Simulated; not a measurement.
# Bi2Ba2S8B2, RPBE: a self-consistent calculation at fixed positions

Program: an electronic-structure code (development build), plane waves with its own PAW datasets. The cell is a slab in vacuum. It was generated, and needn't be a real material.

## Input

Lengths are in Å, energies in eV and positions fractional. Keys for the starting density, mixing and convergence are left out.

```yaml
crystal:
  lattice:
    - [7.371651, 0.0, 0.0]
    - [1.465289, -11.604658, 0.0]
    - [0.0, 0.0, 15.824954]
  atoms:
    - { symbol: Bi, position: [0.297149, 0.826343, 0.06068] }
    - { symbol: Bi, position: [0.799104, 0.890849, 0.118255] }
    - { symbol: Ba, position: [0.686032, 0.519526, 0.080699] }
    - { symbol: Ba, position: [0.293618, 0.201119, 0.092082] }
    - { symbol: S, position: [0.631952, 0.317555, 0.220702] }
    - { symbol: S, position: [0.51178, 0.968262, 0.203672] }
    - { symbol: S, position: [0.383078, 0.616401, 0.183853] }
    - { symbol: S, position: [0.746959, 0.676802, 0.23139] }
    - { symbol: S, position: [0.092227, 0.645845, 0.038425] }
    - { symbol: S, position: [0.927058, 0.281006, 0.006095] }
    - { symbol: S, position: [0.983225, 0.054475, 0.122426] }
    - { symbol: S, position: [0.131625, 0.459078, 0.155891] }
    - { symbol: B, position: [0.197745, 0.572462, 0.132347] }
    - { symbol: B, position: [0.863575, 0.128879, 0.033942] }
kpoints:
  mp_grid: { grid: [3, 2, 1], shift: [0.5, 0.5, 0.0] }
magnetization:
  spin_polarized: false
scf:
  occupations: { method: fermi_dirac, width: 0.0488 }
  lower_state_search: "off"
hamiltonian:
  pseudopotentials: { kind: paw }
  xc: rpbe
basis:
  ecutwfc: 420
```

## Result

- Free energy: -44301.5964 eV per cell, -3164.3997 eV per atom (its zero depends on the PAW datasets)
- Energy extrapolated to zero smearing: -44301.5308 eV per cell
- Valence electrons: 104
- k-points at the start of the run: 3
- Spin: not polarised

Electrons near each atom are the smooth valence density's integral over a sphere (radii in Å: Bi 1.40, Ba 1.40, S 1.32, B 1.15). The spheres may overlap, only waves up to 11 Å⁻¹ are summed, and the values aren't ionic charges.

| Atom | Electrons |
|---|---|
| Bi 1 | 12.61 |
| Bi 2 | 12.72 |
| Ba 3 | 7.36 |
| Ba 4 | 7.31 |
| S 5 | 4.94 |
| S 6 | 5.09 |
| S 7 | 5.47 |
| S 8 | 4.97 |
| S 9 | 5.40 |
| S 10 | 5.29 |
| S 11 | 5.53 |
| S 12 | 5.77 |
| B 13 | 4.04 |
| B 14 | 2.69 |

Long-wave Fourier components of the smooth valence density, as the integral over the cell of the density times exp(-iG·r), in electrons:

| h k l | d, Å | Re | Im |
|---|---|---|---|
| 0 0 1 | 15.825 | 69.6 | -61.1 |
| 0 1 0 | 11.605 | 2.27 | 13.7 |
| 0 1 1 | 9.358 | 14.0 | 8.55 |
| 0 1 -1 | 9.358 | -5.55 | 9.26 |
| 0 0 2 | 7.912 | 10.1 | -63.9 |
| 1 0 0 | 7.314 | 2.56 | 1.62 |
| 1 0 1 | 6.639 | 12.8 | 0.78 |
| 1 0 -1 | 6.639 | 3.50 | -9.14 |
| 1 1 0 | 6.570 | 3.72 | -1.66 |
| 0 1 2 | 6.537 | 16.1 | -4.74 |
| 0 1 -2 | 6.537 | -6.74 | 5.93 |
| 1 1 1 | 6.068 | 10.1 | -1.46 |
| 1 1 -1 | 6.068 | 2.23 | -5.79 |
| 1 -1 0 | 5.865 | -1.93 | 6.95 |

This state isn't known to be the ground state.
